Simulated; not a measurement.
# Sc2Te2, a composed functional: a self-consistent calculation at fixed positions

Program: an electronic-structure code (development build), plane waves with its own PAW datasets. The cell is strained, with displaced atoms. It was generated, and needn't be a real material.

## Input

Lengths are in Å, energies in eV and positions fractional. Keys for the starting density, mixing and convergence are left out.

```yaml
crystal:
  lattice:
    - [4.047133, 0.069758, 0.013284]
    - [-1.963155, 3.510728, -0.094838]
    - [0.021705, -0.166398, 6.689751]
  atoms:
    - { symbol: Sc, position: [0.079111, 0.077965, 0.011826] }
    - { symbol: Sc, position: [0.009055, 0.038783, 0.522487] }
    - { symbol: Te, position: [0.293928, 0.683201, 0.278021] }
    - { symbol: Te, position: [0.611743, 0.292868, 0.73184] }
kpoints:
  mp_grid: { grid: [5, 5, 3], shift: [0.0, 0.0, 0.0] }
magnetization:
  spin_polarized: false
scf:
  occupations: { method: fermi_dirac }
  lower_state_search: "off"
hamiltonian:
  pseudopotentials: { kind: paw }
  xc: { exchange: r2scan, correlation: pbesol }
basis:
  ecutwfc: 500
```

## Result

- Free energy: -18301.0727 eV per cell, -4575.2682 eV per atom (its zero depends on the PAW datasets)
- Energy extrapolated to zero smearing: -18301.0278 eV per cell
- Valence electrons: 54
- k-points at the start of the run: 38
- Spin: not polarised

Electrons near each atom are the smooth valence density's integral over a sphere (radii in Å: Sc 1.40, Te 1.40). The spheres may overlap, only waves up to 11 Å⁻¹ are summed, and the values aren't ionic charges.

| Atom | Electrons |
|---|---|
| Sc 1 | 9.57 |
| Sc 2 | 9.82 |
| Te 3 | 14.41 |
| Te 4 | 14.47 |

Long-wave Fourier components of the smooth valence density, as its integral over the cell times exp(-iG·r), in electrons:

| h k l | d, Å | Re | Im |
|---|---|---|---|
| 0 0 1 | 6.683 | -4.06 | 0.77 |
| 1 0 0 | 3.566 | 2.41 | -7.36 |
| 0 1 0 | 3.541 | 6.13 | -5.75 |
| 1 -1 0 | 3.462 | 1.49 | -1.59 |
| 0 0 2 | 3.342 | -6.50 | -1.72 |
| 0 1 -1 | 3.195 | -18.1 | -3.92 |
| 1 0 -1 | 3.170 | 16.4 | 2.50 |
| 1 0 1 | 3.123 | -15.2 | -6.13 |
| 1 -1 1 | 3.113 | 16.6 | 2.40 |
| 0 1 1 | 3.066 | 18.3 | -0.16 |
| 1 -1 -1 | 3.035 | -12.6 | -4.98 |
| 0 1 -2 | 2.493 | 19.5 | -0.32 |
| 1 0 -2 | 2.461 | 14.0 | 0.92 |
| 1 -1 2 | 2.442 | 15.6 | -0.43 |

This state isn't known to be the ground state.
